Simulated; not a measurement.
# Cu4Sc4O8, a composed functional +U: a self-consistent calculation at fixed positions

Program: an electronic-structure code (development build), plane waves with its own PAW datasets. The cell matches entry 4000166 of the Crystallography Open Database, at 0.973 times its volume per atom.

## Input

Lengths are in Å, energies in eV and positions fractional. Keys for the starting density, mixing and convergence are left out.

```yaml
crystal:
  lattice:
    - [3.20664988, 0.0, 11.32044429]
    - [-1.60332494, 2.77704184, 0.0]
    - [3.20664988, 0.0, -11.32044429]
  atoms:
    - { symbol: Cu, position: [0.29165, 0.6667, 0.04165] }
    - { symbol: Cu, position: [0.79165, 0.6667, 0.54165] }
    - { symbol: Cu, position: [0.2083, 0.3333, 0.4583] }
    - { symbol: Cu, position: [0.7083, 0.3333, 0.9583] }
    - { symbol: Sc, position: [0.0, 0.0, 0.0] }
    - { symbol: Sc, position: [0.5, 0.0, 0.5] }
    - { symbol: Sc, position: [0.25, 0.0, 0.75] }
    - { symbol: Sc, position: [0.75, 0.0, 0.25] }
    - { symbol: O, position: [0.21157, 0.6667, 0.12173] }
    - { symbol: O, position: [0.71157, 0.6667, 0.62173] }
    - { symbol: O, position: [0.12822, 0.3333, 0.53838] }
    - { symbol: O, position: [0.62822, 0.3333, 0.03838] }
    - { symbol: O, position: [0.37173, 0.6667, 0.96157] }
    - { symbol: O, position: [0.87173, 0.6667, 0.46157] }
    - { symbol: O, position: [0.28843, 0.3334, 0.37827] }
    - { symbol: O, position: [0.78843, 0.3334, 0.87827] }
kpoints:
  mp_grid: { grid: [4, 6, 4], shift: [0.0, 0.5, 0.0] }
magnetization:
  spin_polarized: false
scf:
  occupations: { method: gaussian, width: 0.1493 }
hamiltonian:
  pseudopotentials: { kind: paw }
  xc:
    exchange: { pbe: { weight: 1.0, kappa: 1.094, mu: 0.1948 } }
    correlation: { pbe: 1.0 }
  hubbard:
    projectors: all-electron-ortho-atomic
    sites: [{ species: Cu, l: d, u_eff: 1.28 }]
basis:
  ecutwfc: 420
```

## Result

- Free energy: -39538.0037 eV per cell, -2471.1252 eV per atom (its zero depends on the PAW datasets)
- Energy extrapolated to zero smearing: -39538.0037 eV per cell
- Valence electrons: 168
- k-points at the start of the run: 48
- Spin: not polarised

Electrons near each atom are the smooth valence density's integral over a sphere (radii in Å: Cu 1.40, Sc 1.40, O 0.95). The spheres may overlap, only waves up to 11 Å⁻¹ are summed, and the values aren't ionic charges.

| Atom | Electrons |
|---|---|
| Cu 1 | 19.10 |
| Cu 2 | 19.10 |
| Cu 3 | 19.10 |
| Cu 4 | 19.10 |
| Sc 5 | 10.02 |
| Sc 6 | 10.02 |
| Sc 7 | 10.02 |
| Sc 8 | 10.02 |
| O 9 | 5.79 |
| O 10 | 5.79 |
| O 11 | 5.79 |
| O 12 | 5.79 |
| O 13 | 5.79 |
| O 14 | 5.79 |
| O 15 | 5.79 |
| O 16 | 5.79 |

Eigenvalues of the Hubbard occupation matrices (for one spin):

- Cu 1 3d: 0.85 0.99 0.99 1.00 1.00
- Cu 2 3d: 0.85 0.99 0.99 1.00 1.00
- Cu 3 3d: 0.85 0.99 0.99 1.00 1.00
- Cu 4 3d: 0.85 0.99 0.99 1.00 1.00

Long-wave Fourier components of the smooth valence density, as its integral over the cell times exp(-iG·r), in electrons:

| h k l | d, Å | Re | Im |
|---|---|---|---|
| 2 0 -2 | 5.660 | -14.5 | 0.00 |
| 4 0 -4 | 2.830 | 59.1 | 0.00 |
| 0 1 0 | 2.777 | -21.6 | 0.00 |
| 1 0 1 | 2.777 | -21.7 | -0.01 |
| 1 -1 1 | 2.777 | -21.7 | -0.01 |
| 1 1 -1 | 2.697 | 63.3 | 0.00 |
| 1 -1 -1 | 2.697 | -63.3 | 0.00 |
| 0 0 2 | 2.697 | 63.3 | 0.02 |
| 0 1 -2 | 2.697 | -63.3 | 0.02 |
| 2 0 0 | 2.697 | -63.3 | -0.02 |
| 2 -1 0 | 2.697 | 63.3 | 0.02 |
| 2 1 -2 | 2.493 | 41.0 | 0.00 |
| 2 -1 -2 | 2.493 | 41.0 | 0.00 |
| 3 0 -1 | 2.493 | 41.0 | 0.01 |

This state isn't known to be the ground state.
